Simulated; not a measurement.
# Nb4Rh4, PBE with spin-orbit coupling: a self-consistent calculation at fixed positions

Program: an electronic-structure code (development build), plane waves with its own PAW datasets. The cell matches entry 1522782 of the Crystallography Open Database, at 1.015 times its volume per atom.

## Input

Lengths are in Å, energies in eV and positions fractional. Keys for the starting density, mixing and convergence are left out.

```yaml
crystal:
  lattice:
    - [4.53301237, 0.0, 0.0]
    - [0.0, 2.82735339, 0.0]
    - [0.0, 0.0, 9.66506585]
  atoms:
    - { symbol: Nb, position: [0.25, 0.0, 0.091], spin: 1, spin_axis: [0.0, 0.0, 1.0] }
    - { symbol: Nb, position: [0.25, 0.0, 0.591], spin: 1, spin_axis: [0.0, 0.0, 1.0] }
    - { symbol: Nb, position: [0.75, 0.0, 0.409], spin: 1, spin_axis: [0.0, 0.0, 1.0] }
    - { symbol: Nb, position: [0.75, 0.0, 0.909], spin: 1, spin_axis: [0.0, 0.0, 1.0] }
    - { symbol: Rh, position: [0.25, 0.5, 0.336], spin: 1, spin_axis: [0.0, 0.0, 1.0] }
    - { symbol: Rh, position: [0.25, 0.5, 0.836], spin: 1, spin_axis: [0.0, 0.0, 1.0] }
    - { symbol: Rh, position: [0.75, 0.5, 0.164], spin: 1, spin_axis: [0.0, 0.0, 1.0] }
    - { symbol: Rh, position: [0.75, 0.5, 0.664], spin: 1, spin_axis: [0.0, 0.0, 1.0] }
kpoints:
  mp_grid: { grid: [4, 6, 2], shift: [0.5, 0.0, 0.0] }
magnetization:
  noncollinear: true
  spin_orbit: true
scf:
  occupations: { method: fermi_dirac }
hamiltonian:
  pseudopotentials: { kind: paw_fr }
  xc: pbe
basis:
  ecutwfc: 420
```

## Result

- Free energy: -43835.0290 eV per cell, -5479.3786 eV per atom (its zero depends on the PAW datasets)
- Energy extrapolated to zero smearing: -43834.8691 eV per cell
- Valence electrons: 120
- k-points at the start of the run: 16
- Spin: spinor wavefunctions, with every site's spin moment under 0.01 μB

Electrons near each atom are the smooth valence density's integral over a sphere (radii in Å: Nb 1.40, Rh 1.40). The spheres may overlap, only waves up to 11 Å⁻¹ are summed, and the values aren't ionic charges.

| Atom | Electrons |
|---|---|
| Nb 1 | 11.53 |
| Nb 2 | 11.53 |
| Nb 3 | 11.53 |
| Nb 4 | 11.53 |
| Rh 5 | 16.51 |
| Rh 6 | 16.51 |
| Rh 7 | 16.51 |
| Rh 8 | 16.51 |

Long-wave Fourier components of the smooth valence density, as its integral over the cell times exp(-iG·r), in electrons:

| h k l | d, Å | Re | Im |
|---|---|---|---|
| 0 0 2 | 4.832 | -10.1 | 0.00 |
| 1 0 2 | 3.306 | 13.4 | 0.00 |
| 1 0 -2 | 3.306 | -13.4 | 0.00 |
| 0 1 0 | 2.827 | -15.5 | 0.00 |
| 0 1 2 | 2.440 | 24.9 | 0.00 |
| 0 1 -2 | 2.440 | 24.9 | 0.00 |
| 0 0 4 | 2.416 | -32.7 | 0.00 |
| 2 0 0 | 2.267 | -50.1 | 0.00 |
| 1 1 2 | 2.149 | -41.3 | 0.00 |
| 1 1 -2 | 2.149 | 41.3 | 0.00 |
| 1 -1 2 | 2.149 | -41.3 | 0.00 |
| 1 -1 -2 | 2.149 | 41.3 | 0.00 |
| 1 0 4 | 2.132 | -36.7 | 0.00 |
| 1 0 -4 | 2.132 | 36.7 | 0.00 |

This state isn't known to be the ground state.
